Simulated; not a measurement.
# Li2NaF8Hf, a composed functional: a self-consistent calculation at fixed positions

Program: an electronic-structure code (development build), plane waves with its own PAW datasets. The cell is a known structure type with other elements put in, then strained and with its atoms displaced. It was generated, and needn't be a real material.

## Input

Lengths are in Å, energies in eV and positions fractional. Keys for the starting density, mixing and convergence are left out.

```yaml
crystal:
  lattice:
    - [0.032263, 4.954226, 0.069286]
    - [5.166623, 0.032263, -0.058685]
    - [2.659922, 2.421841, -5.15732]
  atoms:
    - { symbol: Li, position: [0.505931, 0.489886, 0.003978] }
    - { symbol: Na, position: [0.990056, 0.006492, 0.043122] }
    - { symbol: F, position: [0.573448, 0.683293, 0.171458] }
    - { symbol: F, position: [0.301448, 0.695441, 0.850093] }
    - { symbol: F, position: [0.271494, 0.099052, 0.196524] }
    - { symbol: F, position: [0.858569, 0.435549, 0.827753] }
    - { symbol: F, position: [0.019098, 0.616226, 0.361575] }
    - { symbol: F, position: [0.405181, 0.379306, 0.636504] }
    - { symbol: F, position: [0.649193, 0.995454, 0.371853] }
    - { symbol: F, position: [0.971096, 0.985932, 0.638449] }
    - { symbol: Hf, position: [0.212653, 0.745922, 0.514008] }
    - { symbol: Li, position: [0.769951, 0.267131, 0.491419] }
kpoints:
  mp_grid: { grid: [4, 4, 4], shift: [0.5, 0.0, 0.0] }
magnetization:
  spin_polarized: false
scf:
  occupations: { method: cold, width: 0.0217 }
  lower_state_search: "off"
hamiltonian:
  pseudopotentials: { kind: paw }
  xc:
    exchange: { pbe: { weight: 1.0, kappa: 1.169, mu: 0.2159 } }
    correlation: { pbe: { weight: 1.0, beta: 0.0328 } }
basis:
  ecutwfc: 420
```

## Result

- Free energy: -24162.2053 eV per cell, -2013.5171 eV per atom (its zero depends on the PAW datasets)
- Energy extrapolated to zero smearing: -24162.2049 eV per cell
- Valence electrons: 97
- k-points at the start of the run: 32
- Spin: not polarised

Electrons near each atom are the smooth valence density's integral over a sphere (radii in Å: Li 1.40, Na 1.40, F 0.96, Hf 1.40). The spheres may overlap, only waves up to 11 Å⁻¹ are summed, and the values aren't ionic charges.

| Atom | Electrons |
|---|---|
| Li 1 | 4.65 |
| Na 2 | 8.59 |
| F 3 | 6.64 |
| F 4 | 6.68 |
| F 5 | 6.80 |
| F 6 | 6.76 |
| F 7 | 6.84 |
| F 8 | 6.70 |
| F 9 | 6.70 |
| F 10 | 6.80 |
| Hf 11 | 24.71 |
| Li 12 | 3.67 |

Long-wave Fourier components of the smooth valence density, as its integral over the cell times exp(-iG·r), in electrons:

| h k l | d, Å | Re | Im |
|---|---|---|---|
| 0 0 1 | 5.160 | -19.2 | -0.98 |
| 0 1 1 | 4.663 | 3.10 | -27.0 |
| 0 1 0 | 4.577 | 2.54 | 24.6 |
| 1 0 0 | 4.515 | 9.50 | -20.2 |
| 1 0 1 | 4.417 | -0.37 | 19.9 |
| 1 1 1 | 3.599 | -13.2 | -4.06 |
| 1 -1 0 | 3.551 | -10.5 | -2.90 |
| 1 -1 -1 | 2.976 | 23.3 | 7.17 |
| 1 1 0 | 2.957 | 26.3 | 4.80 |
| 1 1 2 | 2.946 | 24.0 | -1.79 |
| 0 1 2 | 2.894 | -0.44 | 3.71 |
| 1 -1 1 | 2.877 | 22.1 | 0.80 |
| 1 0 -1 | 2.863 | -6.60 | 8.03 |
| 0 1 -1 | 2.833 | -2.67 | -2.85 |

This state isn't known to be the ground state.
